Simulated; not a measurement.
# O6Ge2Cu2, r2SCAN50: a self-consistent calculation at fixed positions

Program: an electronic-structure code (development build), plane waves with its own PAW datasets. The cell is strained, with displaced atoms. It was generated, and needn't be a real material.

## Input

Lengths are in Å, energies in eV and positions fractional. Keys for the starting density, mixing and convergence are left out.

```yaml
crystal:
  lattice:
    - [4.799498, -0.133006, 0.078713]
    - [-0.234321, 8.530536, 0.127739]
    - [0.048265, 0.044459, 2.99236]
  atoms:
    - { symbol: O, position: [0.279175, 0.083759, 0.477902] }
    - { symbol: O, position: [0.702305, 0.932848, 0.444232] }
    - { symbol: O, position: [0.309573, 0.428531, 0.520443] }
    - { symbol: O, position: [0.717519, 0.588944, 0.484643] }
    - { symbol: Ge, position: [0.091763, 0.268793, 0.502979] }
    - { symbol: Ge, position: [0.92509, 0.720087, 0.480868] }
    - { symbol: O, position: [0.89166, 0.256174, 0.010765] }
    - { symbol: O, position: [0.117328, 0.737995, 0.997096] }
    - { symbol: Cu, position: [0.491159, 0.993759, 0.018444] }
    - { symbol: Cu, position: [0.507323, 0.491828, 0.059364] }
kpoints:
  mp_grid: { grid: [3, 1, 4], shift: [0, 0, 0] }
magnetization:
  spin_polarized: false
scf:
  occupations: { method: cold, width: 0.1034 }
hamiltonian:
  pseudopotentials: { kind: paw }
  xc: r2scan50
basis:
  ecutwfc: 500
```

## Result

The hybrid ran on the mesh above. Its free energy and density were then corrected to a 4×2×6 mesh, by adding the change that an r2SCAN run showed between the two meshes.

- Free energy: -25254.8735 eV per cell, -2525.4874 eV per atom (its zero depends on the PAW datasets)
- Valence electrons: 102
- k-points at the start of the run: 7
- Spin: not polarised

Electrons near each atom are the smooth valence density's integral over a sphere (radii in Å: O 0.95, Ge 1.40, Cu 1.40). The spheres may overlap, only waves up to 11 Å⁻¹ are summed, and the values aren't ionic charges.

| Atom | Electrons |
|---|---|
| O 1 | 5.74 |
| O 2 | 5.70 |
| O 3 | 5.99 |
| O 4 | 6.19 |
| Ge 5 | 14.80 |
| Ge 6 | 15.69 |
| O 7 | 5.85 |
| O 8 | 5.89 |
| Cu 9 | 19.13 |
| Cu 10 | 19.69 |

Long-wave Fourier components of the smooth valence density, as the integral over the cell of the density times exp(-iG·r), in electrons:

| h k l | d, Å | Re | Im |
|---|---|---|---|
| 0 1 0 | 8.518 | -4.47 | -0.37 |
| 1 0 0 | 4.792 | -11.1 | -1.30 |
| 1 -1 0 | 4.280 | 10.7 | -2.17 |
| 0 2 0 | 4.259 | 12.9 | -0.22 |
| 1 1 0 | 4.080 | -16.1 | -1.01 |
| 1 -2 0 | 3.276 | -58.5 | 6.14 |
| 1 2 0 | 3.099 | -52.2 | -3.88 |
| 0 0 1 | 2.990 | 0.44 | -10.2 |
| 0 1 1 | 2.849 | 4.61 | 1.79 |
| 0 3 0 | 2.839 | 10.3 | 0.28 |
| 0 1 -1 | 2.794 | 1.68 | -1.60 |
| 1 0 1 | 2.576 | -27.9 | 6.45 |
| 1 -3 0 | 2.505 | 19.7 | 0.06 |
| 1 0 -1 | 2.499 | -32.6 | -5.30 |

This state isn't known to be the ground state.
